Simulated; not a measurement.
# Ge2Br4S4, a composed functional: a self-consistent calculation at fixed positions

Program: an electronic-structure code (development build), plane waves with its own PAW datasets. The cell is a known structure type with other elements put in, then strained and with its atoms displaced. It was generated, and needn't be a real material.

## Input

Lengths are in Å, energies in eV and positions fractional. Keys for the starting density, mixing and convergence are left out.

```yaml
crystal:
  lattice:
    - [6.506852, 0.004135, 0.009612]
    - [-3.23569, 5.687136, 0.003205]
    - [-2.640433, 1.61732, 6.486736]
  atoms:
    - { symbol: Ge, position: [0.257386, 0.134502, 0.994377] }
    - { symbol: Ge, position: [0.741247, 0.863367, 0.003957] }
    - { symbol: Br, position: [0.648907, 0.235104, 0.227995] }
    - { symbol: Br, position: [0.348279, 0.768184, 0.765966] }
    - { symbol: Br, position: [0.530077, 0.351059, 0.776635] }
    - { symbol: Br, position: [0.478209, 0.652477, 0.229004] }
    - { symbol: S, position: [0.050353, 0.784646, 0.138779] }
    - { symbol: S, position: [0.955585, 0.212863, 0.865386] }
    - { symbol: S, position: [0.089624, 0.175793, 0.313496] }
    - { symbol: S, position: [0.91053, 0.832986, 0.670634] }
kpoints:
  mp_grid: { grid: [3, 3, 3], shift: [0.0, 0.5, 0.5] }
magnetization:
  spin_polarized: false
scf:
  occupations: { method: fermi_dirac }
  lower_state_search: "off"
hamiltonian:
  pseudopotentials: { kind: paw }
  xc: { exchange: r2scan, correlation: pbesol }
basis:
  ecutwfc: 500
```

## Result

- Free energy: -23442.4505 eV per cell, -2344.2450 eV per atom (its zero depends on the PAW datasets)
- Energy extrapolated to zero smearing: -23442.3470 eV per cell
- Valence electrons: 80
- k-points at the start of the run: 14
- Spin: not polarised

Electrons near each atom are the smooth valence density's integral over a sphere (radii in Å: Ge 1.40, Br 1.40, S 1.32). The spheres may overlap, only waves up to 11 Å⁻¹ are summed, and the values aren't ionic charges.

| Atom | Electrons |
|---|---|
| Ge 1 | 13.57 |
| Ge 2 | 13.50 |
| Br 3 | 6.12 |
| Br 4 | 6.11 |
| Br 5 | 6.14 |
| Br 6 | 6.14 |
| S 7 | 5.61 |
| S 8 | 5.66 |
| S 9 | 4.92 |
| S 10 | 4.92 |

Long-wave Fourier components of the smooth valence density, as its integral over the cell times exp(-iG·r), in electrons:

| h k l | d, Å | Re | Im |
|---|---|---|---|
| 0 0 1 | 6.488 | 30.2 | -0.18 |
| 0 1 0 | 5.518 | 17.3 | 0.07 |
| 1 0 0 | 5.516 | -1.31 | 0.04 |
| 1 -1 -1 | 5.249 | 11.2 | -0.08 |
| 1 -1 0 | 5.091 | 19.7 | -0.07 |
| 0 1 1 | 4.822 | 12.2 | -0.32 |
| 1 0 -1 | 4.758 | -2.00 | -0.01 |
| 1 0 1 | 3.805 | 0.14 | -0.14 |
| 0 1 -1 | 3.775 | 14.3 | -0.64 |
| 1 -1 -2 | 3.503 | 21.2 | -0.34 |
| 1 -1 1 | 3.364 | 12.7 | -0.11 |
| 1 1 0 | 3.282 | -3.41 | -0.36 |
| 1 -2 -1 | 3.260 | 24.3 | -0.09 |
| 0 0 2 | 3.244 | 3.11 | -0.16 |

This state isn't known to be the ground state.
